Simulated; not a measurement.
# NHAl2C2Mg, r2SCAN: a self-consistent calculation at fixed positions

Program: an electronic-structure code (development build), plane waves with its own PAW datasets. The cell is a stack of two films. It was generated, and needn't be a real material.

## Input

Lengths are in Å, energies in eV and positions fractional. Keys for the starting density, mixing and convergence are left out.

```yaml
crystal:
  lattice:
    - [2.743811, 0.024432, -0.054252]
    - [-0.824247, -2.640303, 0.046188]
    - [-0.191384, -0.115021, 9.849747]
  atoms:
    - { symbol: "N", position: [0.95655, 0.589404, 0.049786] }
    - { symbol: H, position: [0.43819, 0.066995, 0.105876] }
    - { symbol: Al, position: [0.443006, 0.844465, 0.583004] }
    - { symbol: Al, position: [0.159396, 0.206756, 0.761444] }
    - { symbol: C, position: [0.488272, 0.830811, 0.850108] }
    - { symbol: C, position: [0.140059, 0.183875, 0.505841] }
    - { symbol: Mg, position: [0.811616, 0.493872, 0.315679] }
kpoints:
  mp_grid: { grid: [7, 7, 2], shift: [0.5, 0.5, 0.0] }
magnetization:
  spin_polarized: false
scf:
  occupations: { method: fermi_dirac, width: 0.1185 }
  lower_state_search: "off"
hamiltonian:
  pseudopotentials: { kind: paw }
  xc: r2scan
basis:
  ecutwfc: 500
```

## Result

- Free energy: -3898.0582 eV per cell, -556.8655 eV per atom (its zero depends on the PAW datasets)
- Energy extrapolated to zero smearing: -3897.9854 eV per cell
- Valence electrons: 30
- k-points at the start of the run: 50
- Spin: not polarised

Electrons near each atom are the smooth valence density's integral over a sphere (radii in Å: N 1.02, H 0.66, Al 1.40, C 1.06, Mg 1.40). The spheres may overlap, only waves up to 11 Å⁻¹ are summed, and the values aren't ionic charges.

| Atom | Electrons |
|---|---|
| N 1 | 4.26 |
| H 2 | 0.46 |
| Al 3 | 4.05 |
| Al 4 | 3.59 |
| C 5 | 3.75 |
| C 6 | 4.15 |
| Mg 7 | 9.03 |

Long-wave Fourier components of the smooth valence density, as its integral over the cell times exp(-iG·r), in electrons:

| h k l | d, Å | Re | Im |
|---|---|---|---|
| 0 0 1 | 9.842 | -2.11 | -3.68 |
| 0 0 2 | 4.921 | -0.40 | 4.62 |
| 0 0 3 | 3.281 | 3.27 | 0.03 |
| 0 1 0 | 2.632 | -6.52 | 0.79 |
| 1 0 0 | 2.611 | 4.08 | 4.50 |
| 0 1 1 | 2.558 | -0.78 | 11.4 |
| 1 0 -1 | 2.543 | -7.12 | 4.13 |
| 0 1 -1 | 2.529 | 1.42 | -3.39 |
| 1 0 1 | 2.505 | 5.00 | -4.63 |
| 0 0 4 | 2.461 | 0.48 | -10.7 |
| 0 1 2 | 2.343 | 2.52 | -4.01 |
| 1 0 -2 | 2.336 | 5.93 | -3.90 |
| 0 1 -2 | 2.300 | 3.68 | 2.27 |
| 1 0 2 | 2.278 | -2.24 | -5.43 |

This state isn't known to be the ground state.
